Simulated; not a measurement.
# K2Ce2Mn2, PBE: a self-consistent calculation at fixed positions

Program: an electronic-structure code (development build), plane waves with its own PAW datasets. The cell is a known structure type with other elements put in, at an estimated volume. It was generated, and needn't be a real material.

## Input

Lengths are in Å, energies in eV and positions fractional. Keys for the starting density, mixing and convergence are left out.

```yaml
crystal:
  lattice:
    - [4.668305, 0.0, 0.0]
    - [0.0, 4.668305, 0.0]
    - [0.0, 0.0, 8.189956]
  atoms:
    - { symbol: K, position: [0.0, 0.5, 0.656] }
    - { symbol: K, position: [0.5, 0.0, 0.344] }
    - { symbol: Ce, position: [0.0, 0.5, 0.196] }
    - { symbol: Ce, position: [0.5, 0.0, 0.804] }
    - { symbol: Mn, position: [0.0, 0.0, 0.0] }
    - { symbol: Mn, position: [0.5, 0.5, 0.0] }
kpoints:
  mp_grid: { grid: [4, 4, 3], shift: [0.0, 0.0, 0.0] }
magnetization:
  spin_polarized: false
scf:
  occupations: { method: gaussian, width: 0.0105 }
  lower_state_search: "off"
hamiltonian:
  pseudopotentials: { kind: paw }
  xc: pbe
basis:
  ecutwfc: 420
```

## Result

- Free energy: -24018.7802 eV per cell, -4003.1300 eV per atom (its zero depends on the PAW datasets)
- Energy extrapolated to zero smearing: -24018.7800 eV per cell
- Valence electrons: 72
- k-points at the start of the run: 12
- Spin: not polarised

Electrons near each atom are the smooth valence density's integral over a sphere (radii in Å: K 1.40, Ce 1.40, Mn 1.40). The spheres may overlap, only waves up to 11 Å⁻¹ are summed, and the values aren't ionic charges.

| Atom | Electrons |
|---|---|
| K 1 | 7.91 |
| K 2 | 7.91 |
| Ce 3 | 9.49 |
| Ce 4 | 9.49 |
| Mn 5 | 14.32 |
| Mn 6 | 14.32 |

Long-wave Fourier components of the smooth valence density, as its integral over the cell times exp(-iG·r), in electrons:

| h k l | d, Å | Re | Im |
|---|---|---|---|
| 0 0 1 | 8.190 | 26.5 | 0.00 |
| 0 0 2 | 4.095 | 8.99 | 0.00 |
| 0 1 1 | 4.056 | 0.00 | 2.42 |
| 0 1 -1 | 4.056 | 0.00 | -2.42 |
| 1 0 1 | 4.056 | 0.00 | -2.42 |
| 1 0 -1 | 4.056 | 0.00 | 2.42 |
| 1 1 0 | 3.301 | 0.55 | 0.00 |
| 1 -1 0 | 3.301 | 0.55 | 0.00 |
| 0 1 2 | 3.078 | 0.00 | 15.5 |
| 0 1 -2 | 3.078 | 0.00 | -15.5 |
| 1 0 2 | 3.078 | 0.00 | -15.5 |
| 1 0 -2 | 3.078 | 0.00 | 15.5 |
| 1 1 1 | 3.062 | 23.5 | 0.00 |
| 1 1 -1 | 3.062 | 23.5 | 0.00 |

This state isn't known to be the ground state.
